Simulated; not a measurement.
# Mn2S2, PBE: a self-consistent calculation at fixed positions

Program: an electronic-structure code (development build), plane waves with its own PAW datasets. The cell is strained, with displaced atoms. It was generated, and needn't be a real material.

## Input

Lengths are in Å, energies in eV and positions fractional. Keys for the starting density, mixing and convergence are left out.

```yaml
crystal:
  lattice:
    - [3.928244, 0.04528, -0.023019]
    - [-1.924909, 3.282693, 0.0343]
    - [-0.037237, 0.042573, 6.25147]
  atoms:
    - { symbol: Mn, position: [0.324294, 0.686938, 0.011086] }
    - { symbol: Mn, position: [0.69146, 0.354232, 0.513653] }
    - { symbol: S, position: [0.296794, 0.62552, 0.385834] }
    - { symbol: S, position: [0.699271, 0.370218, 0.90278] }
kpoints:
  mp_grid: { grid: [5, 5, 3], shift: [0.5, 0.5, 0.0] }
magnetization:
  spin_polarized: false
scf:
  occupations: { method: fermi_dirac }
  lower_state_search: "off"
hamiltonian:
  pseudopotentials: { kind: paw }
  xc: pbe
basis:
  ecutwfc: 420
```

## Result

- Free energy: -9601.0821 eV per cell, -2400.2705 eV per atom (its zero depends on the PAW datasets)
- Energy extrapolated to zero smearing: -9600.9541 eV per cell
- Valence electrons: 42
- k-points at the start of the run: 38
- Spin: not polarised

Electrons near each atom are the smooth valence density's integral over a sphere (radii in Å: Mn 1.40, S 1.32). The spheres may overlap, only waves up to 11 Å⁻¹ are summed, and the values aren't ionic charges.

| Atom | Electrons |
|---|---|
| Mn 1 | 14.48 |
| Mn 2 | 14.36 |
| S 3 | 5.43 |
| S 4 | 5.43 |

Long-wave Fourier components of the smooth valence density, as its integral over the cell times exp(-iG·r), in electrons:

| h k l | d, Å | Re | Im |
|---|---|---|---|
| 0 0 1 | 6.251 | 0.35 | -0.21 |
| 1 0 0 | 3.412 | -10.9 | 0.42 |
| 1 -1 0 | 3.342 | -15.8 | -1.02 |
| 0 1 0 | 3.304 | -15.1 | 1.37 |
| 0 0 2 | 3.125 | 22.3 | 2.09 |
| 1 0 -1 | 2.999 | 3.48 | -15.0 |
| 1 0 1 | 2.990 | -5.56 | -14.9 |
| 1 -1 -1 | 2.969 | -5.48 | 12.9 |
| 0 1 1 | 2.938 | 5.78 | 14.6 |
| 1 -1 1 | 2.926 | 2.56 | 13.1 |
| 0 1 -1 | 2.905 | -1.32 | 14.7 |
| 1 0 -2 | 2.308 | -7.45 | 0.26 |
| 1 -1 -2 | 2.303 | -9.90 | -1.33 |
| 1 0 2 | 2.301 | -6.70 | 0.89 |

This state isn't known to be the ground state.
